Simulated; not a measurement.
# Nd2I4, PBE: a self-consistent calculation at fixed positions

Program: an electronic-structure code (development build), plane waves with its own PAW datasets. The cell is a known structure type with other elements put in, at an estimated volume. It was generated, and needn't be a real material.

## Input

Lengths are in Å, energies in eV and positions fractional. Keys for the starting density, mixing and convergence are left out.

```yaml
crystal:
  lattice:
    - [2.1575264, 3.73694014, 0.0]
    - [-2.1575264, 3.73694014, 0.0]
    - [0.0, 0.0, 14.63336398]
  atoms:
    - { symbol: Nd, position: [0.0, 0.0, 0.25] }
    - { symbol: Nd, position: [0.0, 0.0, 0.75] }
    - { symbol: I, position: [0.3333, 0.3334, 0.3907] }
    - { symbol: I, position: [0.6666, 0.6667, 0.8907] }
    - { symbol: I, position: [0.3333, 0.3334, 0.1093] }
    - { symbol: I, position: [0.6667, 0.6667, 0.6093] }
kpoints:
  mp_grid: { grid: [5, 5, 2], shift: [0.0, 0.0, 0.5] }
magnetization:
  spin_polarized: true
scf:
  occupations: { method: fermi_dirac }
hamiltonian:
  pseudopotentials: { kind: paw }
  xc: pbe
basis:
  ecutwfc: 420
```

## Result

- Free energy: -44722.3801 eV per cell, -7453.7300 eV per atom (its zero depends on the PAW datasets)
- Energy extrapolated to zero smearing: -44722.2579 eV per cell
- Valence electrons: 96
- k-points at the start of the run: 25 (the crystal's symmetry wasn't imposed)
- Spin: collinear
- Total spin moment of the cell: about 8.0 μB

Electrons near each atom are the smooth valence density's integral over a sphere (radii in Å: Nd 1.40, I 1.40). The spheres may overlap, only waves up to 11 Å⁻¹ are summed, and the values aren't ionic charges. The spin moments are the program's own, from other spheres that don't overlap.

| Atom | Electrons | Spin moment, μB |
|---|---|---|
| Nd 1 | 11.55 | 3.65 |
| Nd 2 | 11.55 | 3.65 |
| I 3 | 15.13 | -0.02 |
| I 4 | 15.13 | -0.02 |
| I 5 | 15.13 | -0.02 |
| I 6 | 15.13 | -0.02 |

Long-wave Fourier components of the smooth valence density, as its integral over the cell times exp(-iG·r), in electrons:

| h k l | d, Å | Re | Im |
|---|---|---|---|
| 0 0 2 | 7.317 | -11.8 | 0.00 |
| 1 0 0 | 3.737 | -7.26 | 0.00 |
| 0 1 0 | 3.737 | -7.27 | 0.01 |
| 1 1 0 | 3.737 | -7.26 | 0.00 |
| 0 0 4 | 3.658 | -27.2 | 0.00 |
| 0 1 1 | 3.621 | -25.8 | 0.01 |
| 0 1 -1 | 3.621 | 25.7 | -0.01 |
| 1 0 1 | 3.621 | -25.8 | -0.01 |
| 1 0 -1 | 3.621 | 25.8 | 0.00 |
| 1 1 1 | 3.621 | 25.8 | -0.01 |
| 1 1 -1 | 3.621 | -25.8 | 0.00 |
| 0 1 2 | 3.328 | -19.2 | 0.01 |
| 0 1 -2 | 3.328 | -19.2 | 0.00 |
| 1 0 2 | 3.328 | -19.2 | 0.00 |

This state isn't known to be the ground state. An open f shell has many self-consistent states, and a run often ends in a higher one.
